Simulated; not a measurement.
# Li16Cl15, r2SCAN: a self-consistent calculation at fixed positions

Program: an electronic-structure code (development build), plane waves with its own PAW datasets. The cell is a crystal's, with a point defect. It was generated, and needn't be a real material.

## Input

Lengths are in Å, energies in eV and positions fractional. Keys for the starting density, mixing and convergence are left out.

```yaml
crystal:
  lattice:
    - [-5.13906712, 5.13906712, 5.13906712]
    - [5.13906712, -5.13906712, 5.13906712]
    - [5.13906712, 5.13906712, -5.13906712]
  atoms:
    - { symbol: Li, position: [0.0, 0.0, 0.0], spin: 0.1667 }
    - { symbol: Li, position: [0.0, 0.25, 0.75], spin: 0.1667 }
    - { symbol: Li, position: [0.0, 0.5, 0.5] }
    - { symbol: Li, position: [0.0, 0.75, 0.25] }
    - { symbol: Li, position: [0.25, 0.0, 0.75], spin: 0.1667 }
    - { symbol: Li, position: [0.25, 0.25, 0.5] }
    - { symbol: Li, position: [0.25, 0.5, 0.25], spin: 0.1667 }
    - { symbol: Li, position: [0.25, 0.75, 0.0] }
    - { symbol: Li, position: [0.5, 0.0, 0.5] }
    - { symbol: Li, position: [0.5, 0.25, 0.25], spin: 0.1667 }
    - { symbol: Li, position: [0.5, 0.5, 0.0], spin: 0.1667 }
    - { symbol: Li, position: [0.5, 0.75, 0.75] }
    - { symbol: Li, position: [0.75, 0.0, 0.25] }
    - { symbol: Li, position: [0.75, 0.25, 0.0] }
    - { symbol: Li, position: [0.75, 0.5, 0.75] }
    - { symbol: Li, position: [0.75, 0.75, 0.5] }
    - { symbol: Cl, position: [0.5, 0.5, 0.5] }
    - { symbol: Cl, position: [0.5, 0.75, 0.25] }
    - { symbol: Cl, position: [0.5, 0.0, 0.0] }
    - { symbol: Cl, position: [0.5, 0.25, 0.75] }
    - { symbol: Cl, position: [0.75, 0.5, 0.25] }
    - { symbol: Cl, position: [0.75, 0.75, 0.0] }
    - { symbol: Cl, position: [0.75, 0.0, 0.75] }
    - { symbol: Cl, position: [0.75, 0.25, 0.5] }
    - { symbol: Cl, position: [0.0, 0.5, 0.0] }
    - { symbol: Cl, position: [0.0, 0.75, 0.75] }
    - { symbol: Cl, position: [0.0, 0.0, 0.5] }
    - { symbol: Cl, position: [0.0, 0.25, 0.25] }
    - { symbol: Cl, position: [0.25, 0.5, 0.75] }
    - { symbol: Cl, position: [0.25, 0.75, 0.5] }
    - { symbol: Cl, position: [0.25, 0.0, 0.25] }
kpoints:
  mp_grid: { grid: [3, 3, 3], shift: [0.0, 0.0, 0.0] }
magnetization:
  spin_polarized: true
scf:
  occupations: { method: fermi_dirac, width: 0.0186 }
hamiltonian:
  pseudopotentials: { kind: paw }
  xc: r2scan
basis:
  ecutwfc: 500
```

## Result

- Free energy: -19596.1096 eV per cell, -632.1326 eV per atom (its zero depends on the PAW datasets)
- Energy extrapolated to zero smearing: -19596.1096 eV per cell
- Valence electrons: 153
- k-points at the start of the run: 4
- Spin: collinear
- Total spin moment of the cell: about 1.0 μB

Electrons near each atom are the smooth valence density's integral over a sphere (radii in Å: Li 1.40, Cl 1.28). The spheres may overlap, only waves up to 11 Å⁻¹ are summed, and the values aren't ionic charges. The spin moments are the program's own, from other spheres that don't overlap.

| Atom | Electrons | Spin moment, μB |
|---|---|---|
| Li 1 | 2.56 | 0.02 |
| Li 2 | 2.56 | 0.02 |
| Li 3 | 2.62 | 0.00 |
| Li 4 | 2.62 | 0.00 |
| Li 5 | 2.56 | 0.02 |
| Li 6 | 2.62 | 0.00 |
| Li 7 | 2.56 | 0.02 |
| Li 8 | 2.62 | 0.00 |
| Li 9 | 2.62 | 0.00 |
| Li 10 | 2.56 | 0.02 |
| Li 11 | 2.56 | 0.02 |
| Li 12 | 2.62 | 0.00 |
| Li 13 | 2.62 | 0.00 |
| Li 14 | 2.62 | 0.00 |
| Li 15 | 2.62 | 0.00 |
| Li 16 | 2.62 | 0.00 |
| Cl 17 | 6.28 | 0.01 |
| Cl 18 | 6.28 | 0.01 |
| Cl 19 | 6.28 | 0.01 |
| Cl 20 | 6.28 | 0.01 |
| Cl 21 | 6.28 | 0.01 |
| Cl 22 | 6.29 | 0.00 |
| Cl 23 | 6.28 | 0.01 |
| Cl 24 | 6.29 | 0.00 |
| Cl 25 | 6.28 | 0.01 |
| Cl 26 | 6.28 | 0.01 |
| Cl 27 | 6.28 | 0.01 |
| Cl 28 | 6.28 | 0.01 |
| Cl 29 | 6.28 | 0.01 |
| Cl 30 | 6.29 | 0.00 |
| Cl 31 | 6.28 | 0.01 |

Long-wave Fourier components of the smooth valence density, as its integral over the cell times exp(-iG·r), in electrons:

| h k l | d, Å | Re | Im |
|---|---|---|---|
| 0 0 1 | 7.268 | -6.20 | 0.00 |
| 0 1 0 | 7.268 | 0.00 | 6.20 |
| 0 1 -1 | 7.268 | 0.00 | 6.20 |
| 1 0 0 | 7.268 | 0.00 | 6.20 |
| 1 0 -1 | 7.268 | 0.00 | 6.20 |
| 1 -1 0 | 7.268 | -6.20 | 0.00 |
| 1 1 -1 | 5.139 | 5.50 | 0.00 |
| 1 -1 1 | 5.139 | -5.50 | 0.00 |
| 1 -1 -1 | 5.139 | -5.50 | 0.00 |
| 0 1 1 | 4.196 | 0.00 | 4.89 |
| 0 1 -2 | 4.196 | 0.00 | 4.89 |
| 0 2 -1 | 4.196 | 4.89 | 0.00 |
| 1 0 1 | 4.196 | 0.00 | 4.89 |
| 1 0 -2 | 4.196 | 0.00 | 4.89 |

This state isn't known to be the ground state.
